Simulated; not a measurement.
# CrFe, PBE with spin-orbit coupling: a self-consistent calculation at fixed positions

Program: an electronic-structure code (development build), plane waves with its own PAW datasets. The cell is a known structure type with other elements put in, at an estimated volume. It was generated, and needn't be a real material.

## Input

Lengths are in Å, energies in eV and positions fractional. Keys for the starting density, mixing and convergence are left out.

```yaml
crystal:
  lattice:
    - [2.9693822, 0.0, 0.0]
    - [0.0, 2.9693822, 0.0]
    - [0.0, 0.0, 2.9693822]
  atoms:
    - { symbol: Cr, position: [0.0, 0.0, 0.0], spin: 2.03, spin_axis: [0.31333, 0.93251, 0.17959] }
    - { symbol: Fe, position: [0.5, 0.5, 0.5], spin: 2.71, spin_axis: [-0.63912, 0.68274, 0.3541] }
kpoints:
  mp_grid: { grid: [6, 6, 6], shift: [0.0, 0.0, 0.0] }
magnetization:
  noncollinear: true
  spin_orbit: true
scf:
  occupations: { method: fermi_dirac }
hamiltonian:
  pseudopotentials: { kind: paw_fr }
  xc: pbe
basis:
  ecutwfc: 420
```

## Result

The moments were held by a constraint that the input above leaves out: spin_locking {"lock_directions": true}.

- Free energy: -7857.9789 eV per cell, -3928.9895 eV per atom (its zero depends on the PAW datasets)
- Energy extrapolated to zero smearing: -7857.9330 eV per cell
- Valence electrons: 30
- k-points at the start of the run: 112
- Spin: spinor wavefunctions
- Total spin moment of the cell: about (-1.3, 1.4, 0.7) μB

Electrons near each atom are the smooth valence density's integral over a sphere (radii in Å: Cr 1.40, Fe 1.40). The spheres may overlap, only waves up to 11 Å⁻¹ are summed, and the values aren't ionic charges. The spin moments are the program's own, under a smooth weight round each atom that overlaps its neighbours', so an atom can show some of a neighbour's spin and they needn't add up to the total.

| Atom | Electrons | Spin moment (x, y, z), μB |
|---|---|---|
| Cr 1 | 13.49 | -0.01, 0.01, 0.00 |
| Fe 2 | 15.79 | -1.31, 1.40, 0.73 |

Long-wave Fourier components of the smooth valence density, as the integral over the cell of the density times exp(-iG·r), in electrons:

| h k l | d, Å | Re | Im |
|---|---|---|---|
| 0 0 1 | 2.969 | -2.06 | 0.00 |
| 0 1 0 | 2.969 | -2.06 | 0.00 |
| 1 0 0 | 2.969 | -2.06 | 0.00 |
| 0 1 1 | 2.100 | 15.6 | 0.00 |
| 0 1 -1 | 2.100 | 15.6 | 0.00 |
| 1 0 1 | 2.100 | 15.6 | 0.00 |
| 1 0 -1 | 2.100 | 15.6 | 0.00 |
| 1 1 0 | 2.100 | 15.6 | 0.00 |
| 1 -1 0 | 2.100 | 15.6 | 0.00 |
| 1 1 1 | 1.714 | -1.63 | 0.00 |
| 1 1 -1 | 1.714 | -1.63 | 0.00 |
| 1 -1 1 | 1.714 | -1.63 | 0.00 |
| 1 -1 -1 | 1.714 | -1.63 | 0.00 |
| 0 0 2 | 1.485 | 10.2 | 0.00 |
